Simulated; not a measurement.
# P3LaPd2, BLYP: a self-consistent calculation at fixed positions

Program: an electronic-structure code (development build), plane waves with its own PAW datasets. The cell is a known structure type with other elements put in, at an estimated volume. It was generated, and needn't be a real material.

## Input

Lengths are in Å, energies in eV and positions fractional. Keys for the starting density, mixing and convergence are left out.

```yaml
crystal:
  lattice:
    - [5.353288, 0.0, 0.0]
    - [-2.676644, 4.636084, 0.0]
    - [0.0, 0.0, 4.204673]
  atoms:
    - { symbol: P, position: [0.5, 0.0, 0.5] }
    - { symbol: P, position: [0.5, 0.5, 0.5] }
    - { symbol: P, position: [0.0, 0.5, 0.5] }
    - { symbol: La, position: [0.0, 0.0, 0.0] }
    - { symbol: Pd, position: [0.3333, 0.6667, 0.0] }
    - { symbol: Pd, position: [0.6666, 0.3333, 0.0] }
kpoints:
  mp_grid: { grid: [4, 4, 4], shift: [0.0, 0.0, 0.0] }
magnetization:
  spin_polarized: false
scf:
  occupations: { method: fermi_dirac }
  lower_state_search: "off"
hamiltonian:
  pseudopotentials: { kind: paw }
  xc: blyp
basis:
  ecutwfc: 420
```

## Result

- Free energy: -22525.2490 eV per cell, -3754.2082 eV per atom (its zero depends on the PAW datasets)
- Energy extrapolated to zero smearing: -22525.2043 eV per cell
- Valence electrons: 62
- k-points at the start of the run: 21
- Spin: not polarised

Electrons near each atom are the smooth valence density's integral over a sphere (radii in Å: P 1.39, La 1.40, Pd 1.40). The spheres may overlap, only waves up to 11 Å⁻¹ are summed, and the values aren't ionic charges.

| Atom | Electrons |
|---|---|
| P 1 | 4.58 |
| P 2 | 4.58 |
| P 3 | 4.58 |
| La 4 | 8.23 |
| Pd 5 | 17.50 |
| Pd 6 | 17.50 |

Long-wave Fourier components of the smooth valence density, as its integral over the cell times exp(-iG·r), in electrons:

| h k l | d, Å | Re | Im |
|---|---|---|---|
| 0 1 0 | 4.636 | -11.3 | 0.00 |
| 1 0 0 | 4.636 | -11.3 | 0.00 |
| 1 -1 0 | 4.636 | -11.3 | 0.00 |
| 0 0 1 | 4.205 | 25.9 | 0.00 |
| 0 1 1 | 3.115 | -5.86 | 0.00 |
| 0 1 -1 | 3.115 | -5.86 | 0.00 |
| 1 0 1 | 3.115 | -5.87 | 0.00 |
| 1 0 -1 | 3.115 | -5.87 | 0.00 |
| 1 -1 1 | 3.115 | -5.87 | 0.00 |
| 1 -1 -1 | 3.115 | -5.87 | 0.00 |
| 1 1 0 | 2.677 | 22.8 | 0.01 |
| 1 -2 0 | 2.677 | 22.8 | 0.01 |
| 2 -1 0 | 2.677 | 22.8 | 0.01 |
| 0 2 0 | 2.318 | -4.43 | 0.00 |

This state isn't known to be the ground state.
